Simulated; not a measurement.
# Cs2Gd2Zn2Se6, r2SCAN: a self-consistent calculation at fixed positions

Program: an electronic-structure code (development build), plane waves with its own PAW datasets. The cell is a slab in vacuum. It was generated, and needn't be a real material.

## Input

Lengths are in Å, energies in eV and positions fractional. Keys for the starting density, mixing and convergence are left out.

```yaml
crystal:
  lattice:
    - [4.258072, 0.0, 0.0]
    - [2.603217, 12.977936, 0.0]
    - [0.0, 0.0, 18.153182]
  atoms:
    - { symbol: Cs, position: [0.974086, 0.567584, 0.297564] }
    - { symbol: Cs, position: [0.331805, 0.859678, 0.110876] }
    - { symbol: Gd, position: [0.177427, 0.211159, 0.202302] }
    - { symbol: Gd, position: [0.034828, 0.5258, 0.026309] }
    - { symbol: Zn, position: [0.577825, 0.388442, 0.137182] }
    - { symbol: Zn, position: [0.76757, 0.019769, 0.263578] }
    - { symbol: Se, position: [0.609716, 0.333857, 0.266165] }
    - { symbol: Se, position: [0.859504, 0.845124, 0.267203] }
    - { symbol: Se, position: [0.72271, 0.083053, 0.143507] }
    - { symbol: Se, position: [0.490627, 0.572205, 0.128853] }
    - { symbol: Se, position: [0.128612, 0.329976, 0.075408] }
    - { symbol: Se, position: [0.235828, 0.089154, 0.328908] }
kpoints:
  mp_grid: { grid: [4, 2, 1], shift: [0.5, 0.5, 0.0] }
magnetization:
  spin_polarized: false
scf:
  occupations: { method: fermi_dirac }
  lower_state_search: standard
hamiltonian:
  pseudopotentials: { kind: paw }
  xc: r2scan
basis:
  ecutwfc: 500
```

## Result

- Free energy: -69581.6282 eV per cell, -5798.4690 eV per atom (its zero depends on the PAW datasets)
- Energy extrapolated to zero smearing: -69581.4484 eV per cell
- Valence electrons: 174
- k-points at the start of the run: 4
- Spin: not polarised

Electrons near each atom are the smooth valence density's integral over a sphere (radii in Å: Cs 1.40, Gd 1.40, Zn 1.40, Se 1.40). The spheres may overlap, only waves up to 11 Å⁻¹ are summed, and the values aren't ionic charges.

| Atom | Electrons |
|---|---|
| Cs 1 | 6.69 |
| Cs 2 | 6.68 |
| Gd 3 | 15.79 |
| Gd 4 | 15.90 |
| Zn 5 | 11.39 |
| Zn 6 | 11.46 |
| Se 7 | 15.08 |
| Se 8 | 14.97 |
| Se 9 | 15.15 |
| Se 10 | 15.13 |
| Se 11 | 15.20 |
| Se 12 | 14.97 |

Long-wave Fourier components of the smooth valence density, as its integral over the cell times exp(-iG·r), in electrons:

| h k l | d, Å | Re | Im |
|---|---|---|---|
| 0 0 1 | 18.153 | 57.2 | -131 |
| 0 1 0 | 12.978 | -5.92 | -36.9 |
| 0 1 1 | 10.557 | -60.6 | -23.3 |
| 0 1 -1 | 10.557 | 0.02 | 0.23 |
| 0 0 2 | 9.077 | -49.9 | -51.1 |
| 0 1 2 | 7.438 | -51.3 | 37.5 |
| 0 1 -2 | 7.438 | -20.1 | -8.13 |
| 0 2 0 | 6.489 | 18.7 | -1.09 |
| 0 2 1 | 6.110 | 9.79 | -1.24 |
| 0 2 -1 | 6.110 | 11.2 | 11.5 |
| 0 0 3 | 6.051 | -1.68 | 3.94 |
| 0 1 3 | 5.484 | -2.39 | 38.8 |
| 0 1 -3 | 5.484 | -3.01 | -17.6 |
| 0 2 2 | 5.279 | 17.4 | -1.75 |

This state isn't known to be the ground state.
